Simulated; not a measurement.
# H2O4In2, PBE: a self-consistent calculation at fixed positions

Program: an electronic-structure code (development build), plane waves with its own PAW datasets. The cell is strained, with displaced atoms. It was generated, and needn't be a real material.

## Input

Lengths are in Å, energies in eV and positions fractional. Keys for the starting density, mixing and convergence are left out.

```yaml
crystal:
  lattice:
    - [5.183585, 0.002425, -0.000436]
    - [0.002103, 4.491012, -0.003154]
    - [-0.000271, -0.002262, 3.223012]
  atoms:
    - { symbol: H, position: [0.501059, 0.223674, 0.99572] }
    - { symbol: H, position: [0.015594, 0.782474, 0.519435] }
    - { symbol: O, position: [0.630388, 0.000513, 0.002859] }
    - { symbol: O, position: [0.135442, 0.968229, 0.476643] }
    - { symbol: O, position: [0.354523, 0.460692, 0.996723] }
    - { symbol: O, position: [0.86154, 0.531599, 0.532059] }
    - { symbol: In, position: [0.003853, 0.267641, 0.962882] }
    - { symbol: In, position: [0.510689, 0.731054, 0.470911] }
kpoints:
  mp_grid: { grid: [4, 4, 6], shift: [0.0, 0.5, 0.5] }
magnetization:
  spin_polarized: false
scf:
  occupations: { method: fermi_dirac }
  lower_state_search: "off"
hamiltonian:
  pseudopotentials: { kind: paw }
  xc: pbe
basis:
  ecutwfc: 420
```

## Result

- Free energy: -13497.3462 eV per cell, -1687.1683 eV per atom (its zero depends on the PAW datasets)
- Energy extrapolated to zero smearing: -13497.3462 eV per cell
- Valence electrons: 52
- k-points at the start of the run: 48
- Spin: not polarised

Electrons near each atom are the smooth valence density's integral over a sphere (radii in Å: H 0.66, O 0.95, In 1.40). The spheres may overlap, only waves up to 11 Å⁻¹ are summed, and the values aren't ionic charges.

| Atom | Electrons |
|---|---|
| H 1 | 0.77 |
| H 2 | 0.96 |
| O 3 | 5.80 |
| O 4 | 5.85 |
| O 5 | 5.79 |
| O 6 | 5.81 |
| In 7 | 11.84 |
| In 8 | 11.85 |

Long-wave Fourier components of the smooth valence density, as the integral over the cell of the density times exp(-iG·r), in electrons:

| h k l | d, Å | Re | Im |
|---|---|---|---|
| 1 0 0 | 5.184 | 0.08 | 0.11 |
| 0 1 0 | 4.491 | -1.83 | 0.79 |
| 1 1 0 | 3.396 | -1.90 | -13.3 |
| 1 -1 0 | 3.393 | 1.32 | 13.3 |
| 0 0 1 | 3.223 | 0.05 | 0.75 |
| 1 0 -1 | 2.737 | 2.56 | -3.91 |
| 1 0 1 | 2.737 | 0.82 | 2.15 |
| 0 1 -1 | 2.620 | -2.51 | -14.9 |
| 0 1 1 | 2.617 | 2.81 | -18.0 |
| 2 0 0 | 2.592 | 11.5 | -1.40 |
| 1 1 -1 | 2.339 | -2.73 | 11.9 |
| 1 -1 1 | 2.338 | -1.43 | 10.5 |
| 1 1 1 | 2.336 | -2.02 | 9.51 |
| 1 -1 -1 | 2.336 | -1.32 | 12.1 |

This state isn't known to be the ground state.
